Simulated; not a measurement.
# CsF, PBE: a self-consistent calculation at fixed positions

Program: an electronic-structure code (development build), plane waves with its own PAW datasets. The cell is a known structure type with other elements put in, then strained and with its atoms displaced. It was generated, and needn't be a real material.

## Input

Lengths are in Å, energies in eV and positions fractional. Keys for the starting density, mixing and convergence are left out.

```yaml
crystal:
  lattice:
    - [-0.001196, 2.81065, 2.811691]
    - [2.811603, -0.000908, 2.811404]
    - [2.812726, 2.811486, -0.002031]
  atoms:
    - { symbol: Cs, position: [0.01719, 0.937348, 0.990091] }
    - { symbol: F, position: [0.518608, 0.482287, 0.484288] }
kpoints:
  mp_grid: { grid: [6, 6, 6], shift: [0.0, 0.0, 0.0] }
magnetization:
  spin_polarized: false
scf:
  occupations: { method: gaussian, width: 0.0197 }
  lower_state_search: "off"
hamiltonian:
  pseudopotentials: { kind: paw }
  xc: pbe
basis:
  ecutwfc: 420
```

## Result

- Free energy: -6481.2827 eV per cell, -3240.6414 eV per atom (its zero depends on the PAW datasets)
- Energy extrapolated to zero smearing: -6481.2827 eV per cell
- Valence electrons: 16
- k-points at the start of the run: 112
- Spin: not polarised

Electrons near each atom are the smooth valence density's integral over a sphere (radii in Å: Cs 1.40, F 0.96). The spheres may overlap, only waves up to 11 Å⁻¹ are summed, and the values aren't ionic charges.

| Atom | Electrons |
|---|---|
| Cs 1 | 6.76 |
| F 2 | 6.71 |

Long-wave Fourier components of the smooth valence density, as the integral over the cell of the density times exp(-iG·r), in electrons:

| h k l | d, Å | Re | Im |
|---|---|---|---|
| 0 0 1 | 3.249 | -2.29 | -0.35 |
| 1 0 0 | 3.248 | -2.29 | 0.30 |
| 0 1 0 | 3.247 | -2.54 | 0.69 |
| 1 1 1 | 3.246 | -2.49 | 0.64 |
| 0 1 1 | 2.813 | 7.63 | 2.28 |
| 1 1 0 | 2.813 | 7.91 | 0.71 |
| 1 0 1 | 2.812 | 8.01 | -0.22 |
| 1 0 -1 | 1.990 | 4.44 | -0.94 |
| 0 1 -1 | 1.989 | 4.50 | 0.23 |
| 1 -1 0 | 1.988 | 4.36 | -1.17 |
| 1 1 2 | 1.988 | 4.41 | 0.98 |
| 1 2 1 | 1.988 | 4.30 | 1.18 |
| 2 1 1 | 1.988 | 4.51 | 0.04 |
| 1 1 -1 | 1.697 | -3.24 | 0.35 |

This state isn't known to be the ground state.
